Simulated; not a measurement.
# Gd4C4B3, PBE: a self-consistent calculation at fixed positions

Program: an electronic-structure code (development build), plane waves with its own PAW datasets. The cell is strained, with displaced atoms. It was generated, and needn't be a real material.

## Input

Lengths are in Å, energies in eV and positions fractional. Keys for the starting density, mixing and convergence are left out.

```yaml
crystal:
  lattice:
    - [3.669864, 0.00032, -0.000534]
    - [-0.015206, 3.705042, 0.001259]
    - [-1.41134, -0.698242, 11.84458]
  atoms:
    - { symbol: Gd, position: [0.194296, 0.974429, 0.352804] }
    - { symbol: Gd, position: [0.791565, 0.028181, 0.654704] }
    - { symbol: Gd, position: [0.625278, 0.466406, 0.146515] }
    - { symbol: Gd, position: [0.374104, 0.546327, 0.869609] }
    - { symbol: C, position: [0.136409, 0.934411, 0.119204] }
    - { symbol: C, position: [0.87654, 0.071345, 0.890788] }
    - { symbol: C, position: [0.70875, 0.492311, 0.336139] }
    - { symbol: C, position: [0.299343, 0.562989, 0.669059] }
    - { symbol: B, position: [0.987466, 0.009635, 0.995168] }
    - { symbol: B, position: [0.748516, 0.451434, 0.456099] }
    - { symbol: B, position: [0.250257, 0.538761, 0.535629] }
kpoints:
  mp_grid: { grid: [5, 5, 2], shift: [0.5, 0.5, 0.5] }
magnetization:
  spin_polarized: false
scf:
  occupations: { method: fermi_dirac }
  lower_state_search: "off"
hamiltonian:
  pseudopotentials: { kind: paw }
  xc: pbe
basis:
  ecutwfc: 420
```

## Result

- Free energy: -38774.9522 eV per cell, -3524.9957 eV per atom (its zero depends on the PAW datasets)
- Energy extrapolated to zero smearing: -38773.4246 eV per cell
- Valence electrons: 97
- k-points at the start of the run: 25
- Spin: not polarised

Electrons near each atom are the smooth valence density's integral over a sphere (radii in Å: Gd 1.40, C 1.06, B 1.15). The spheres may overlap, only waves up to 11 Å⁻¹ are summed, and the values aren't ionic charges.

| Atom | Electrons |
|---|---|
| Gd 1 | 15.88 |
| Gd 2 | 15.84 |
| Gd 3 | 15.98 |
| Gd 4 | 15.92 |
| C 5 | 3.77 |
| C 6 | 4.13 |
| C 7 | 4.04 |
| C 8 | 3.83 |
| B 9 | 3.88 |
| B 10 | 3.21 |
| B 11 | 2.93 |

Long-wave Fourier components of the smooth valence density, as its integral over the cell times exp(-iG·r), in electrons:

| h k l | d, Å | Re | Im |
|---|---|---|---|
| 0 0 1 | 11.845 | 1.37 | -0.84 |
| 0 0 2 | 5.922 | -10.8 | 1.42 |
| 0 0 3 | 3.948 | 4.33 | 1.61 |
| 0 1 0 | 3.699 | -1.49 | 1.43 |
| 1 0 0 | 3.644 | -5.71 | 0.36 |
| 1 0 -1 | 3.605 | -6.93 | -0.21 |
| 0 1 -1 | 3.591 | -16.2 | -1.15 |
| 0 1 1 | 3.473 | -17.9 | 1.66 |
| 1 0 1 | 3.372 | -11.9 | -0.57 |
| 1 0 -2 | 3.282 | -22.9 | -3.38 |
| 0 1 -2 | 3.223 | 4.27 | -0.05 |
| 0 1 2 | 3.058 | -6.32 | -0.30 |
| 0 0 4 | 2.961 | -39.9 | 6.66 |
| 1 0 2 | 2.951 | 27.4 | -1.06 |

This state isn't known to be the ground state.
